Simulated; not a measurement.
# Ba3MgTa2O9, PBE: a self-consistent calculation at fixed positions

Program: an electronic-structure code (development build), plane waves with its own PAW datasets. The cell matches entry 4000400 of the Crystallography Open Database, at 0.972 times its volume per atom.

## Input

Lengths are in Å, energies in eV and positions fractional. Keys for the starting density, mixing and convergence are left out.

```yaml
crystal:
  lattice:
    - [5.719072, 0.0, 0.0]
    - [-2.859531, 4.952861, 0.0]
    - [0.0, 0.0, 7.026459]
  atoms:
    - { symbol: Ba, position: [0.33333, 0.66667, 0.665] }
    - { symbol: Ba, position: [0.66667, 0.33333, 0.335] }
    - { symbol: Ba, position: [0.0, 0.0, 0.0] }
    - { symbol: Mg, position: [0.0, 0.0, 0.5] }
    - { symbol: Ta, position: [0.33333, 0.66667, 0.1776] }
    - { symbol: Ta, position: [0.66667, 0.33333, 0.8224] }
    - { symbol: O, position: [0.5, 0.0, 0.0] }
    - { symbol: O, position: [0.0, 0.5, 0.0] }
    - { symbol: O, position: [0.5, 0.5, 0.0] }
    - { symbol: O, position: [0.17082, 0.34164, 0.32515] }
    - { symbol: O, position: [0.65836, 0.82918, 0.32515] }
    - { symbol: O, position: [0.17082, 0.82918, 0.32515] }
    - { symbol: O, position: [0.34164, 0.17082, 0.67485] }
    - { symbol: O, position: [0.82918, 0.65836, 0.67485] }
    - { symbol: O, position: [0.82918, 0.17082, 0.67485] }
kpoints:
  mp_grid: { grid: [4, 4, 3], shift: [0.0, 0.0, 0.5] }
magnetization:
  spin_polarized: false
scf:
  occupations: { method: fermi_dirac }
  lower_state_search: "off"
hamiltonian:
  pseudopotentials: { kind: paw }
  xc: pbe
basis:
  ecutwfc: 420
```

## Result

- Free energy: -44766.5578 eV per cell, -2984.4372 eV per atom (its zero depends on the PAW datasets)
- Energy extrapolated to zero smearing: -44766.5578 eV per cell
- Valence electrons: 120
- k-points at the start of the run: 9
- Spin: not polarised

Electrons near each atom are the smooth valence density's integral over a sphere (radii in Å: Ba 1.40, Mg 1.40, Ta 1.40, O 0.95). The spheres may overlap, only waves up to 11 Å⁻¹ are summed, and the values aren't ionic charges.

| Atom | Electrons |
|---|---|
| Ba 1 | 7.43 |
| Ba 2 | 7.43 |
| Ba 3 | 7.44 |
| Mg 4 | 9.63 |
| Ta 5 | 12.07 |
| Ta 6 | 12.07 |
| O 7 | 5.77 |
| O 8 | 5.77 |
| O 9 | 5.77 |
| O 10 | 5.77 |
| O 11 | 5.77 |
| O 12 | 5.77 |
| O 13 | 5.77 |
| O 14 | 5.77 |
| O 15 | 5.77 |

Long-wave Fourier components of the smooth valence density, as its integral over the cell times exp(-iG·r), in electrons:

| h k l | d, Å | Re | Im |
|---|---|---|---|
| 0 0 1 | 7.027 | 2.00 | 0.00 |
| 1 -1 0 | 4.953 | -2.09 | 0.00 |
| 0 1 0 | 4.953 | -2.09 | 0.00 |
| 1 0 0 | 4.953 | -2.09 | 0.00 |
| 1 -1 1 | 4.048 | 3.00 | 0.00 |
| 1 -1 -1 | 4.048 | -24.6 | 0.00 |
| 0 1 1 | 4.048 | 3.00 | 0.00 |
| 0 1 -1 | 4.048 | -24.6 | 0.00 |
| 1 0 1 | 4.048 | -24.6 | 0.00 |
| 1 0 -1 | 4.048 | 3.00 | 0.00 |
| 0 0 2 | 3.513 | -4.19 | 0.00 |
| 0 1 2 | 2.865 | 15.4 | 0.00 |
| 0 1 -2 | 2.865 | 2.37 | 0.00 |
| 1 0 2 | 2.865 | 2.37 | 0.00 |

This state isn't known to be the ground state.
